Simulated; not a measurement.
# Ce4Rh4Sb4, a composed functional: a self-consistent calculation at fixed positions

Program: an electronic-structure code (development build), plane waves with its own PAW datasets. The cell is a crystal's, with a point defect. It was generated, and needn't be a real material.

## Input

Lengths are in Å, energies in eV and positions fractional. Keys for the starting density, mixing and convergence are left out.

```yaml
crystal:
  lattice:
    - [7.648656, 0.050729, 0.024052]
    - [0.03159, 4.642949, 0.03038]
    - [0.025486, 0.051692, 8.288739]
  atoms:
    - { symbol: Ce, position: [0.0182, 0.242279, 0.691451] }
    - { symbol: Ce, position: [0.496029, 0.741281, 0.20632] }
    - { symbol: Ce, position: [0.527316, 0.245838, 0.784742] }
    - { symbol: Ce, position: [0.972355, 0.713393, 0.324853] }
    - { symbol: Rh, position: [0.302375, 0.279186, 0.399373] }
    - { symbol: Sb, position: [0.169873, 0.769056, 0.926586] }
    - { symbol: Rh, position: [0.788488, 0.250333, 0.079763] }
    - { symbol: Rh, position: [0.706052, 0.703725, 0.577031] }
    - { symbol: Rh, position: [0.193643, 0.241693, 0.098892] }
    - { symbol: Sb, position: [0.321938, 0.740299, 0.560268] }
    - { symbol: Sb, position: [0.685577, 0.219173, 0.416838] }
    - { symbol: Sb, position: [0.822073, 0.773186, 0.922842] }
kpoints:
  mp_grid: { grid: [3, 4, 2], shift: [0.0, 0.5, 0.5] }
magnetization:
  spin_polarized: false
scf:
  occupations: { method: fermi_dirac, width: 0.0126 }
  lower_state_search: "off"
hamiltonian:
  pseudopotentials: { kind: paw }
  xc: { exchange: pbe, correlation: vwn5 }
basis:
  ecutwfc: 420
```

## Result

- Free energy: -78563.8867 eV per cell, -6546.9906 eV per atom (its zero depends on the PAW datasets)
- Energy extrapolated to zero smearing: -78563.8797 eV per cell
- Valence electrons: 176
- k-points at the start of the run: 12
- Spin: not polarised

Electrons near each atom are the smooth valence density's integral over a sphere (radii in Å: Ce 1.40, Rh 1.40, Sb 1.40). The spheres may overlap, only waves up to 11 Å⁻¹ are summed, and the values aren't ionic charges.

| Atom | Electrons |
|---|---|
| Ce 1 | 9.35 |
| Ce 2 | 9.33 |
| Ce 3 | 9.33 |
| Ce 4 | 9.34 |
| Rh 5 | 16.30 |
| Sb 6 | 13.32 |
| Rh 7 | 16.23 |
| Rh 8 | 16.32 |
| Rh 9 | 16.17 |
| Sb 10 | 13.32 |
| Sb 11 | 13.34 |
| Sb 12 | 13.35 |

Long-wave Fourier components of the smooth valence density, as the integral over the cell of the density times exp(-iG·r), in electrons:

| h k l | d, Å | Re | Im |
|---|---|---|---|
| 0 0 1 | 8.288 | -3.66 | -7.66 |
| 1 0 0 | 7.648 | 1.01 | 3.39 |
| 1 0 1 | 5.638 | 17.2 | 3.02 |
| 1 0 -1 | 5.604 | 29.1 | -1.84 |
| 0 1 0 | 4.642 | -2.83 | -5.06 |
| 0 0 2 | 4.144 | 28.0 | -1.86 |
| 0 1 1 | 4.072 | -13.6 | -3.17 |
| 0 1 -1 | 4.029 | 29.1 | -6.25 |
| 1 1 0 | 3.992 | -3.11 | 2.67 |
| 1 -1 0 | 3.945 | 6.69 | -1.63 |
| 2 0 0 | 3.824 | -43.4 | -2.39 |
| 1 0 2 | 3.653 | 6.07 | 4.08 |
| 1 0 -2 | 3.634 | -0.57 | 1.77 |
| 1 1 1 | 3.617 | 6.94 | 4.95 |

This state isn't known to be the ground state. Spin polarisation was switched off, and a magnetic state may lie much lower.
